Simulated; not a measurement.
# Pt3Tb, a composed functional: a self-consistent calculation at fixed positions

Program: an electronic-structure code (development build), plane waves with its own PAW datasets. The cell is a slab in vacuum. It was generated, and needn't be a real material.

## Input

Lengths are in Å, energies in eV and positions fractional. Keys for the starting density, mixing and convergence are left out.

```yaml
crystal:
  lattice:
    - [4.095594, 0.0, 0.0]
    - [0.238934, -5.683075, 0.0]
    - [0.0, 0.0, 15.468376]
  atoms:
    - { symbol: Pt, position: [0.452546, 0.396855, 0.054225] }
    - { symbol: Pt, position: [0.514656, 0.852901, 0.03367] }
    - { symbol: Pt, position: [0.988684, 0.126421, 0.150386] }
    - { symbol: Tb, position: [0.965669, 0.623392, 0.146604] }
kpoints:
  mp_grid: { grid: [5, 3, 1], shift: [0.5, 0.0, 0.0] }
magnetization:
  spin_polarized: true
scf:
  occupations: { method: fermi_dirac }
hamiltonian:
  pseudopotentials: { kind: paw }
  xc: { exchange: r2scan, correlation: pbe }
basis:
  ecutwfc: 500
```

## Result

- Free energy: -47557.0024 eV per cell, -11889.2506 eV per atom (its zero depends on the PAW datasets)
- Energy extrapolated to zero smearing: -47556.9345 eV per cell
- Valence electrons: 73
- k-points at the start of the run: 8
- Spin: collinear
- Total spin moment of the cell: about 6.0 μB

Electrons near each atom are the smooth valence density's integral over a sphere (radii in Å: Pt 1.40, Tb 1.40). The spheres may overlap, only waves up to 11 Å⁻¹ are summed, and the values aren't ionic charges. The spin moments are the program's own, from other spheres that don't overlap.

| Atom | Electrons | Spin moment, μB |
|---|---|---|
| Pt 1 | 16.88 | -0.03 |
| Pt 2 | 16.78 | -0.03 |
| Pt 3 | 16.80 | -0.01 |
| Tb 4 | 16.76 | 5.99 |

Long-wave Fourier components of the smooth valence density, as the integral over the cell of the density times exp(-iG·r), in electrons:

| h k l | d, Å | Re | Im |
|---|---|---|---|
| 0 0 1 | 15.468 | 55.5 | -38.6 |
| 0 0 2 | 7.734 | 18.3 | -49.8 |
| 0 1 0 | 5.683 | -3.42 | 2.96 |
| 0 1 1 | 5.334 | -3.87 | 5.73 |
| 0 1 -1 | 5.334 | -2.23 | 1.36 |
| 0 0 3 | 5.156 | -8.91 | -32.3 |
| 0 1 2 | 4.580 | -2.10 | 8.71 |
| 0 1 -2 | 4.580 | -1.05 | 0.22 |
| 1 0 0 | 4.092 | 0.71 | 1.20 |
| 1 0 1 | 3.956 | -6.98 | -14.5 |
| 1 0 -1 | 3.956 | -11.1 | 14.2 |
| 0 0 4 | 3.867 | -11.2 | -8.00 |
| 0 1 3 | 3.819 | 1.47 | 9.69 |
| 0 1 -3 | 3.819 | 0.70 | -0.66 |

This state isn't known to be the ground state. An open f shell has many self-consistent states, and a run often ends in a higher one.
